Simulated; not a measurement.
# K2NaF6Mo, a composed functional: a self-consistent calculation at fixed positions

Program: an electronic-structure code (development build), plane waves with its own PAW datasets. The cell matches entry 1527543 of the Crystallography Open Database, at 1.015 times its volume per atom.

## Input

Lengths are in Å, energies in eV and positions fractional. Keys for the starting density, mixing and convergence are left out.

```yaml
crystal:
  lattice:
    - [0.0, 4.271936, 4.271936]
    - [4.271936, 0.0, 4.271936]
    - [4.271936, 4.271936, 0.0]
  atoms:
    - { symbol: K, position: [0.25, 0.25, 0.25] }
    - { symbol: K, position: [0.75, 0.75, 0.75] }
    - { symbol: Na, position: [0.5, 0.5, 0.5] }
    - { symbol: F, position: [0.76, 0.24, 0.24] }
    - { symbol: F, position: [0.24, 0.76, 0.24] }
    - { symbol: F, position: [0.24, 0.76, 0.76] }
    - { symbol: F, position: [0.76, 0.24, 0.76] }
    - { symbol: F, position: [0.24, 0.24, 0.76] }
    - { symbol: F, position: [0.76, 0.76, 0.24] }
    - { symbol: Mo, position: [0.0, 0.0, 0.0] }
kpoints:
  mp_grid: { grid: [4, 4, 4], shift: [0.0, 0.0, 0.0] }
magnetization:
  spin_polarized: false
scf:
  occupations: { method: fermi_dirac, width: 0.0537 }
  lower_state_search: "off"
hamiltonian:
  pseudopotentials: { kind: paw }
  xc:
    exchange: { pbe: { weight: 1.0, kappa: 1.002, mu: 0.1931 } }
    correlation: pbesol
basis:
  ecutwfc: 420
```

## Result

- Free energy: -14362.3967 eV per cell, -1436.2397 eV per atom (its zero depends on the PAW datasets)
- Energy extrapolated to zero smearing: -14362.2934 eV per cell
- Valence electrons: 83
- k-points at the start of the run: 8
- Spin: not polarised

Electrons near each atom are the smooth valence density's integral over a sphere (radii in Å: K 1.40, Na 1.40, F 0.96, Mo 1.40). The spheres may overlap, only waves up to 11 Å⁻¹ are summed, and the values aren't ionic charges.

| Atom | Electrons |
|---|---|
| K 1 | 7.79 |
| K 2 | 7.79 |
| Na 3 | 8.55 |
| F 4 | 6.72 |
| F 5 | 6.72 |
| F 6 | 6.72 |
| F 7 | 6.72 |
| F 8 | 6.72 |
| F 9 | 6.72 |
| Mo 10 | 12.86 |

Long-wave Fourier components of the smooth valence density, as its integral over the cell times exp(-iG·r), in electrons:

| h k l | d, Å | Re | Im |
|---|---|---|---|
| 0 0 1 | 4.933 | 5.43 | 0.00 |
| 0 1 0 | 4.933 | 5.43 | 0.00 |
| 1 0 0 | 4.933 | 5.43 | 0.00 |
| 1 1 1 | 4.933 | 5.43 | 0.00 |
| 0 1 1 | 4.272 | 17.3 | 0.00 |
| 1 0 1 | 4.272 | 17.3 | 0.00 |
| 1 1 0 | 4.272 | 17.3 | 0.00 |
| 1 2 1 | 3.021 | 13.7 | 0.00 |
| 2 1 1 | 3.021 | 13.7 | 0.00 |
| 0 1 -1 | 3.021 | 13.7 | 0.00 |
| 1 0 -1 | 3.021 | 13.7 | 0.00 |
| 1 1 2 | 3.021 | 13.7 | 0.00 |
| 1 -1 0 | 3.021 | 13.7 | 0.00 |
| 1 1 -1 | 2.576 | -0.35 | 0.00 |

This state isn't known to be the ground state.
